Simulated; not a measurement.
# Pt2Tl4, a composed functional: a self-consistent calculation at fixed positions

Program: an electronic-structure code (development build), plane waves with its own PAW datasets. The cell is strained, with displaced atoms. It was generated, and needn't be a real material.

## Input

Lengths are in Å, energies in eV and positions fractional. Keys for the starting density, mixing and convergence are left out.

```yaml
crystal:
  lattice:
    - [-0.055789, 0.121551, 5.57651]
    - [3.3573, -3.195716, 2.679557]
    - [3.409599, 3.192226, -2.747947]
  atoms:
    - { symbol: Pt, position: [0.252621, 0.002434, 0.99744] }
    - { symbol: Pt, position: [0.732946, 0.995887, 0.988268] }
    - { symbol: Tl, position: [0.659285, 0.500437, 0.81955] }
    - { symbol: Tl, position: [0.145858, 0.184402, 0.49128] }
    - { symbol: Tl, position: [0.345273, 0.497113, 0.180983] }
    - { symbol: Tl, position: [0.841491, 0.814054, 0.498173] }
kpoints:
  mp_grid: { grid: [3, 2, 2], shift: [0, 0, 0] }
magnetization:
  spin_polarized: false
scf:
  occupations: { method: fermi_dirac }
hamiltonian:
  pseudopotentials: { kind: paw }
  xc:
    exchange: pbe
    correlation: pbe
    exx: { coeff: 0.194, omega: 0.238 }
basis:
  ecutwfc: 420
```

## Result

The hybrid ran on the mesh above. Its free energy and density were then corrected to a 4×4×4 mesh, by adding the change that a PBE run showed between the two meshes.

- Free energy: -70837.0506 eV per cell, -11806.1751 eV per atom (its zero depends on the PAW datasets)
- Valence electrons: 88
- k-points at the start of the run: 8
- Spin: not polarised

Electrons near each atom are the smooth valence density's integral over a sphere (radii in Å: Pt 1.40, Tl 1.40). The spheres may overlap, only waves up to 11 Å⁻¹ are summed, and the values aren't ionic charges.

| Atom | Electrons |
|---|---|
| Pt 1 | 17.10 |
| Pt 2 | 17.10 |
| Tl 3 | 11.39 |
| Tl 4 | 11.39 |
| Tl 5 | 11.38 |
| Tl 6 | 11.39 |

Long-wave Fourier components of the smooth valence density, as its integral over the cell times exp(-iG·r), in electrons:

| h k l | d, Å | Re | Im |
|---|---|---|---|
| 0 1 0 | 4.690 | 17.3 | 0.04 |
| 0 0 1 | 4.688 | 17.7 | 0.64 |
| 1 0 -1 | 4.344 | -1.58 | -0.19 |
| 1 0 0 | 4.328 | -1.27 | 0.50 |
| 1 1 0 | 4.259 | -1.90 | -0.61 |
| 1 1 -1 | 4.141 | -1.33 | 0.15 |
| 0 1 1 | 3.383 | 11.0 | 0.93 |
| 0 1 -1 | 3.252 | 11.6 | -0.83 |
| 2 1 -1 | 2.786 | 5.24 | -0.63 |
| 1 -1 -1 | 2.686 | -18.5 | 0.11 |
| 1 -1 0 | 2.648 | 17.6 | 0.23 |
| 1 1 1 | 2.645 | 15.7 | 0.16 |
| 1 0 -2 | 2.639 | 18.1 | -0.29 |
| 1 0 1 | 2.628 | -20.4 | -0.48 |

This state isn't known to be the ground state.
